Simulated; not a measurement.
# CmO, PBE: a self-consistent calculation at fixed positions

Program: an electronic-structure code (development build), plane waves with its own PAW datasets. The cell is a known structure type with other elements put in, then strained and with its atoms displaced. It was generated, and needn't be a real material.

## Input

Lengths are in Å, energies in eV and positions fractional. Keys for the starting density, mixing and convergence are left out.

```yaml
crystal:
  lattice:
    - [-0.038093, 2.486865, 2.528591]
    - [2.490699, -0.016465, 2.506963]
    - [2.499906, 2.474445, -0.025672]
  atoms:
    - { symbol: Cm, position: [0.915185, 0.997591, 0.009222] }
    - { symbol: O, position: [0.588306, 0.586111, 0.421515] }
kpoints:
  mp_grid: { grid: [6, 6, 6], shift: [0.5, 0.0, 0.5] }
magnetization:
  spin_polarized: false
scf:
  occupations: { method: fermi_dirac }
  lower_state_search: "off"
hamiltonian:
  pseudopotentials: { kind: paw }
  xc: pbe
basis:
  ecutwfc: 420
```

## Result

- Free energy: -16759.5231 eV per cell, -8379.7615 eV per atom (its zero depends on the PAW datasets)
- Energy extrapolated to zero smearing: -16759.3053 eV per cell
- Valence electrons: 24
- k-points at the start of the run: 108
- Spin: not polarised

Electrons near each atom are the smooth valence density's integral over a sphere (radii in Å: Cm 1.40, O 0.95). The spheres may overlap, only waves up to 11 Å⁻¹ are summed, and the values aren't ionic charges.

| Atom | Electrons |
|---|---|
| Cm 1 | 16.00 |
| O 2 | 5.79 |

Long-wave Fourier components of the smooth valence density, as the integral over the cell of the density times exp(-iG·r), in electrons:

| h k l | d, Å | Re | Im |
|---|---|---|---|
| 1 0 0 | 2.927 | 4.42 | 7.09 |
| 0 0 1 | 2.908 | 5.49 | -2.59 |
| 0 1 0 | 2.894 | 5.57 | 2.37 |
| 1 1 1 | 2.869 | 4.59 | 6.78 |
| 1 1 0 | 2.530 | 8.48 | 0.62 |
| 0 1 1 | 2.514 | 11.8 | -0.53 |
| 1 0 1 | 2.489 | 10.7 | 3.32 |
| 1 0 -1 | 1.800 | 4.93 | 0.17 |
| 1 -1 0 | 1.779 | 6.25 | 2.07 |
| 0 1 -1 | 1.776 | 5.50 | -1.89 |
| 2 1 1 | 1.773 | 3.24 | 1.28 |
| 1 2 1 | 1.767 | 4.71 | -0.27 |
| 1 1 2 | 1.758 | 6.25 | 1.46 |
| 2 1 0 | 1.531 | 1.59 | 4.42 |

This state isn't known to be the ground state. Spin polarisation was switched off, and a magnetic state may lie much lower.
